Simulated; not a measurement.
# La2F2O2, PBE: a self-consistent calculation at fixed positions

Program: an electronic-structure code (development build), plane waves with its own PAW datasets. The cell is a slab in vacuum. It was generated, and needn't be a real material.

## Input

Lengths are in Å, energies in eV and positions fractional. Keys for the starting density, mixing and convergence are left out.

```yaml
crystal:
  lattice:
    - [4.250364, 0.0, 0.0]
    - [-2.57973, -6.597181, 0.0]
    - [0.0, 0.0, 11.143903]
  atoms:
    - { symbol: La, position: [0.597217, 0.694724, 0.218607] }
    - { symbol: La, position: [0.873819, 0.264447, 0.076885] }
    - { symbol: F, position: [0.765388, 0.045322, 0.261035] }
    - { symbol: F, position: [0.69822, 0.879784, 0.046048] }
    - { symbol: O, position: [0.412929, 0.336466, 0.186682] }
    - { symbol: O, position: [0.058143, 0.603589, 0.121147] }
kpoints:
  mp_grid: { grid: [5, 3, 1], shift: [0.0, 0.0, 0.0] }
magnetization:
  spin_polarized: false
scf:
  occupations: { method: fermi_dirac }
  lower_state_search: "off"
hamiltonian:
  pseudopotentials: { kind: paw }
  xc: pbe
basis:
  ecutwfc: 420
```

## Result

- Free energy: -15260.1171 eV per cell, -2543.3529 eV per atom (its zero depends on the PAW datasets)
- Energy extrapolated to zero smearing: -15260.1171 eV per cell
- Valence electrons: 48
- k-points at the start of the run: 8
- Spin: not polarised

Electrons near each atom are the smooth valence density's integral over a sphere (radii in Å: La 1.40, F 0.96, O 0.95). The spheres may overlap, only waves up to 11 Å⁻¹ are summed, and the values aren't ionic charges.

| Atom | Electrons |
|---|---|
| La 1 | 8.24 |
| La 2 | 8.19 |
| F 3 | 6.68 |
| F 4 | 6.69 |
| O 5 | 5.56 |
| O 6 | 5.61 |

Long-wave Fourier components of the smooth valence density, as the integral over the cell of the density times exp(-iG·r), in electrons:

| h k l | d, Å | Re | Im |
|---|---|---|---|
| 0 0 1 | 11.144 | 23.7 | -33.2 |
| 0 1 0 | 6.597 | 0.23 | 0.83 |
| 0 1 1 | 5.677 | -0.92 | 1.14 |
| 0 1 -1 | 5.677 | -2.09 | -0.96 |
| 0 0 2 | 5.572 | -7.60 | -22.2 |
| 0 1 2 | 4.257 | 0.99 | 6.05 |
| 0 1 -2 | 4.257 | 1.55 | -6.19 |
| 1 -1 0 | 4.120 | 1.36 | 15.3 |
| 1 0 0 | 3.958 | -1.67 | 14.9 |
| 1 -1 1 | 3.865 | 7.00 | 3.83 |
| 1 -1 -1 | 3.865 | -11.6 | 9.73 |
| 1 0 1 | 3.730 | 11.3 | 10.1 |
| 1 0 -1 | 3.730 | -6.40 | 3.43 |
| 0 0 3 | 3.715 | -5.30 | -1.59 |

This state isn't known to be the ground state.
